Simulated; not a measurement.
# CH4, a composed functional: a self-consistent calculation at fixed positions

Program: an electronic-structure code (development build), plane waves with its own PAW datasets. The system is an isolated atom, molecule or cluster in a periodic box.

## Input

Lengths are in Å, energies in eV and positions fractional. Keys for the starting density, mixing and convergence are left out.

```yaml
crystal:
  lattice:
    - [10.330726, 0.0, 0.0]
    - [0.0, 10.239908, 0.0]
    - [0.0, 0.0, 10.328492]
  atoms:
    - { symbol: C, position: [0.481787763, 0.475275449, 0.519296626] }
    - { symbol: H, position: [0.452580376, 0.442295783, 0.419591094] }
    - { symbol: H, position: [0.466212764, 0.5767791, 0.523903019] }
    - { symbol: H, position: [0.580499661, 0.45112394, 0.534702324] }
    - { symbol: H, position: [0.419500339, 0.4232209, 0.580408906] }
kpoints:
  mp_grid: { grid: [1, 1, 1], shift: [0.0, 0.0, 0.0] }
magnetization:
  spin_polarized: false
scf:
  occupations: { method: fixed }
  lower_state_search: "off"
hamiltonian:
  pseudopotentials: { kind: paw }
  xc: { exchange: b88, correlation: none }
basis:
  ecutwfc: 420
```

## Result

- Free energy: -308.5847 eV per cell, -61.7169 eV per atom (its zero depends on the PAW datasets)
- Valence electrons: 8
- k-points at the start of the run: 1
- Spin: not polarised

Electrons near each atom are the smooth valence density's integral over a sphere (radii in Å: C 1.06, H 0.66). The spheres may overlap, only waves up to 11 Å⁻¹ are summed, and the values aren't ionic charges.

| Atom | Electrons |
|---|---|
| C 1 | 4.65 |
| H 2 | 0.84 |
| H 3 | 0.92 |
| H 4 | 0.91 |
| H 5 | 0.93 |

Long-wave Fourier components of the smooth valence density, as its integral over the cell times exp(-iG·r), in electrons:

| h k l | d, Å | Re | Im |
|---|---|---|---|
| 1 0 0 | 10.331 | -7.35 | -0.92 |
| 0 0 1 | 10.329 | -7.37 | 0.81 |
| 0 1 0 | 10.240 | -7.30 | -1.22 |
| 1 0 1 | 7.304 | 6.86 | 0.09 |
| 1 0 -1 | 7.304 | 6.72 | 1.52 |
| 1 1 0 | 7.273 | 6.58 | 1.89 |
| 1 -1 0 | 7.273 | 6.87 | -0.27 |
| 0 1 1 | 7.272 | 6.85 | 0.35 |
| 0 1 -1 | 7.272 | 6.63 | 1.80 |
| 1 1 1 | 5.946 | -6.25 | -1.04 |
| 1 1 -1 | 5.946 | -5.97 | -2.29 |
| 1 -1 1 | 5.946 | -6.29 | 0.91 |
| 1 -1 -1 | 5.946 | -6.35 | -0.42 |
| 2 0 0 | 5.165 | 5.71 | 1.58 |

This state isn't known to be the ground state.
